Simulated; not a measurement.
# ReBr6K2, a composed functional +U: a self-consistent calculation at fixed positions

Program: an electronic-structure code (development build), plane waves with its own PAW datasets. The cell is strained, with displaced atoms. It was generated, and needn't be a real material.

## Input

Lengths are in Å, energies in eV and positions fractional. Keys for the starting density, mixing and convergence are left out.

```yaml
crystal:
  lattice:
    - [-0.130538, 5.290898, 5.353154]
    - [5.224522, -0.029508, 5.252124]
    - [5.254649, 5.219995, -0.059634]
  atoms:
    - { symbol: Re, position: [0.995545, 0.99429, 0.012386] }
    - { symbol: Br, position: [0.76348, 0.246817, 0.227707] }
    - { symbol: Br, position: [0.281246, 0.727211, 0.256379] }
    - { symbol: Br, position: [0.220434, 0.766593, 0.769189] }
    - { symbol: Br, position: [0.732279, 0.254704, 0.770122] }
    - { symbol: Br, position: [0.24578, 0.228531, 0.780175] }
    - { symbol: Br, position: [0.763041, 0.771767, 0.250607] }
    - { symbol: K, position: [0.268743, 0.241027, 0.226266] }
    - { symbol: K, position: [0.767962, 0.734377, 0.757008] }
kpoints:
  mp_grid: { grid: [3, 3, 3], shift: [0.0, 0.0, 0.0] }
magnetization:
  spin_polarized: false
scf:
  occupations: { method: tetrahedron }
  lower_state_search: "off"
hamiltonian:
  pseudopotentials: { kind: paw }
  xc: { exchange: r2scan, correlation: pbesol }
  hubbard:
    projectors: all-electron-ortho-atomic
    sites: [{ species: Re, l: d, u: 2.94, j: 0.52 }]
basis:
  ecutwfc: 500
```

## Result

- Free energy: -30786.3379 eV per cell, -3420.7042 eV per atom (its zero depends on the PAW datasets)
- Valence electrons: 75
- k-points at the start of the run: 14
- Spin: not polarised

Electrons near each atom are the smooth valence density's integral over a sphere (radii in Å: Re 1.40, Br 1.40, K 1.40). The spheres may overlap, only waves up to 11 Å⁻¹ are summed, and the values aren't ionic charges.

| Atom | Electrons |
|---|---|
| Re 1 | 13.30 |
| Br 2 | 6.16 |
| Br 3 | 6.07 |
| Br 4 | 6.15 |
| Br 5 | 6.10 |
| Br 6 | 6.12 |
| Br 7 | 6.18 |
| K 8 | 7.78 |
| K 9 | 7.78 |

Eigenvalues of the Hubbard occupation matrices (for one spin):

- Re 1 5d: 0.24 0.36 0.44 0.70 0.99

Long-wave Fourier components of the smooth valence density, as the integral over the cell of the density times exp(-iG·r), in electrons:

| h k l | d, Å | Re | Im |
|---|---|---|---|
| 1 0 0 | 6.239 | 13.0 | 0.43 |
| 0 0 1 | 6.128 | 17.1 | -1.02 |
| 0 1 0 | 6.083 | 13.5 | 0.30 |
| 1 1 1 | 6.038 | 12.9 | -0.37 |
| 1 1 0 | 5.330 | 8.69 | 1.85 |
| 0 1 1 | 5.302 | 8.74 | -3.32 |
| 1 0 1 | 5.269 | 8.37 | 0.95 |
| 1 0 -1 | 3.817 | 13.8 | -1.51 |
| 1 -1 0 | 3.773 | 13.8 | -2.53 |
| 2 1 1 | 3.761 | 13.7 | 1.60 |
| 0 1 -1 | 3.734 | 13.7 | -0.86 |
| 1 2 1 | 3.704 | 13.7 | 2.38 |
| 1 1 2 | 3.703 | 13.4 | -0.84 |
| 2 1 0 | 3.249 | 7.34 | 1.03 |

This state isn't known to be the ground state.
